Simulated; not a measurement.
# P4Nb4Zr4, PBE: a self-consistent calculation at fixed positions

Program: an electronic-structure code (development build), plane waves with its own PAW datasets. The cell matches entry 1541205 of the Crystallography Open Database, at 1.003 times its volume per atom.

## Input

Lengths are in Å, energies in eV and positions fractional. Keys for the starting density, mixing and convergence are left out.

```yaml
crystal:
  lattice:
    - [6.892171, 0.0, 0.0]
    - [0.0, 3.573748, 0.0]
    - [0.0, 0.0, 8.34435]
  atoms:
    - { symbol: P, position: [0.2622, 0.25, 0.6426] }
    - { symbol: P, position: [0.2378, 0.75, 0.1426] }
    - { symbol: P, position: [0.7622, 0.25, 0.8574] }
    - { symbol: P, position: [0.7378, 0.75, 0.3574] }
    - { symbol: Nb, position: [0.13994, 0.25, 0.93965] }
    - { symbol: Nb, position: [0.36006, 0.75, 0.43965] }
    - { symbol: Nb, position: [0.63994, 0.25, 0.56035] }
    - { symbol: Nb, position: [0.86006, 0.75, 0.06035] }
    - { symbol: Zr, position: [0.0332, 0.25, 0.33141] }
    - { symbol: Zr, position: [0.4668, 0.75, 0.83141] }
    - { symbol: Zr, position: [0.5332, 0.25, 0.16859] }
    - { symbol: Zr, position: [0.9668, 0.75, 0.66859] }
kpoints:
  mp_grid: { grid: [3, 5, 2], shift: [0.5, 0.0, 0.5] }
magnetization:
  spin_polarized: false
scf:
  occupations: { method: fermi_dirac }
  lower_state_search: "off"
hamiltonian:
  pseudopotentials: { kind: paw }
  xc: pbe
basis:
  ecutwfc: 420
```

## Result

- Free energy: -37980.6876 eV per cell, -3165.0573 eV per atom (its zero depends on the PAW datasets)
- Energy extrapolated to zero smearing: -37980.6001 eV per cell
- Valence electrons: 120
- k-points at the start of the run: 6
- Spin: not polarised

Electrons near each atom are the smooth valence density's integral over a sphere (radii in Å: P 1.39, Nb 1.40, Zr 1.40). The spheres may overlap, only waves up to 11 Å⁻¹ are summed, and the values aren't ionic charges.

| Atom | Electrons |
|---|---|
| P 1 | 4.97 |
| P 2 | 4.97 |
| P 3 | 4.97 |
| P 4 | 4.97 |
| Nb 5 | 11.56 |
| Nb 6 | 11.56 |
| Nb 7 | 11.56 |
| Nb 8 | 11.56 |
| Zr 9 | 10.12 |
| Zr 10 | 10.12 |
| Zr 11 | 10.12 |
| Zr 12 | 10.12 |

Long-wave Fourier components of the smooth valence density, as its integral over the cell times exp(-iG·r), in electrons:

| h k l | d, Å | Re | Im |
|---|---|---|---|
| 1 0 1 | 5.314 | 7.42 | 0.00 |
| 1 0 -1 | 5.314 | 7.42 | 0.00 |
| 0 0 2 | 4.172 | 7.11 | 0.00 |
| 1 0 2 | 3.569 | 12.7 | 0.00 |
| 1 0 -2 | 3.569 | -12.7 | 0.00 |
| 2 0 0 | 3.446 | 10.2 | 0.00 |
| 0 1 1 | 3.285 | -5.13 | 0.00 |
| 0 1 -1 | 3.285 | 5.13 | 0.00 |
| 2 0 1 | 3.185 | 0.61 | 0.00 |
| 2 0 -1 | 3.185 | -0.61 | 0.00 |
| 1 1 1 | 2.966 | -12.6 | 0.00 |
| 1 1 -1 | 2.966 | -12.6 | 0.00 |
| 1 -1 1 | 2.966 | 12.6 | 0.00 |
| 1 -1 -1 | 2.966 | 12.6 | 0.00 |

This state isn't known to be the ground state.
